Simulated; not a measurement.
# Cr2C2Cl, PBE +U: a self-consistent calculation at fixed positions

Program: an electronic-structure code (development build), plane waves with its own PAW datasets. The cell is a known structure type with other elements put in, at an estimated volume. It was generated, and needn't be a real material.

## Input

Lengths are in Å, energies in eV and positions fractional. Keys for the starting density, mixing and convergence are left out.

```yaml
crystal:
  lattice:
    - [3.52664741, 0.0, 0.0]
    - [-1.7633237, 3.05416892, 0.0]
    - [0.0, 0.0, 6.07477269]
  atoms:
    - { symbol: Cr, position: [0.33333, 0.66667, 0.3773] }
    - { symbol: Cr, position: [0.66667, 0.33333, 0.6227] }
    - { symbol: C, position: [0.33333, 0.66667, 0.7346] }
    - { symbol: C, position: [0.66667, 0.33333, 0.2654] }
    - { symbol: Cl, position: [0.0, 0.0, 0.0] }
kpoints:
  mp_grid: { grid: [6, 6, 3], shift: [0.0, 0.0, 0.0] }
magnetization:
  spin_polarized: true
scf:
  occupations: { method: fermi_dirac, width: 0.0583 }
hamiltonian:
  pseudopotentials: { kind: paw }
  xc: pbe
  hubbard:
    projectors: all-electron-ortho-atomic
    sites:
      - { species: Cr, l: d, u_eff: 1.31 }
      - { species: Cl, l: p, u_eff: 0.0 }
    v: [{ species: [Cr, Cl], l: [d, p], v: 1.03, r_cut: 3.679 }]
basis:
  ecutwfc: 420
```

## Result

- Free energy: -8328.2672 eV per cell, -1665.6534 eV per atom (its zero depends on the PAW datasets)
- Energy extrapolated to zero smearing: -8328.2500 eV per cell
- Valence electrons: 43
- k-points at the start of the run: 56 (the crystal's symmetry wasn't imposed)
- Spin: collinear
- Total spin moment of the cell: about 0.0 μB

Electrons near each atom are the smooth valence density's integral over a sphere (radii in Å: Cr 1.40, C 1.06, Cl 1.28). The spheres may overlap, only waves up to 11 Å⁻¹ are summed, and the values aren't ionic charges. The spin moments are the program's own, from other spheres that don't overlap.

| Atom | Electrons | Spin moment, μB |
|---|---|---|
| Cr 1 | 13.61 | -1.95 |
| Cr 2 | 13.61 | 1.95 |
| C 3 | 3.55 | -0.36 |
| C 4 | 3.55 | 0.36 |
| Cl 5 | 6.08 | 0.00 |

Long-wave Fourier components of the smooth valence density, as its integral over the cell times exp(-iG·r), in electrons:

| h k l | d, Å | Re | Im |
|---|---|---|---|
| 0 0 1 | 6.075 | -12.7 | 0.00 |
| 0 1 0 | 3.054 | -8.27 | 0.00 |
| 1 0 0 | 3.054 | -8.27 | 0.00 |
| 1 -1 0 | 3.054 | -8.27 | 0.00 |
| 0 0 2 | 3.037 | -0.41 | 0.00 |
| 0 1 1 | 2.729 | 16.5 | 0.00 |
| 0 1 -1 | 2.729 | 2.59 | 0.00 |
| 1 0 1 | 2.729 | 2.59 | 0.00 |
| 1 0 -1 | 2.729 | 16.5 | 0.00 |
| 1 -1 1 | 2.729 | 16.5 | 0.00 |
| 1 -1 -1 | 2.729 | 2.59 | 0.00 |
| 0 1 2 | 2.154 | -9.00 | 0.00 |
| 0 1 -2 | 2.154 | 14.7 | 0.00 |
| 1 0 2 | 2.154 | 14.7 | 0.00 |

This state isn't known to be the ground state.
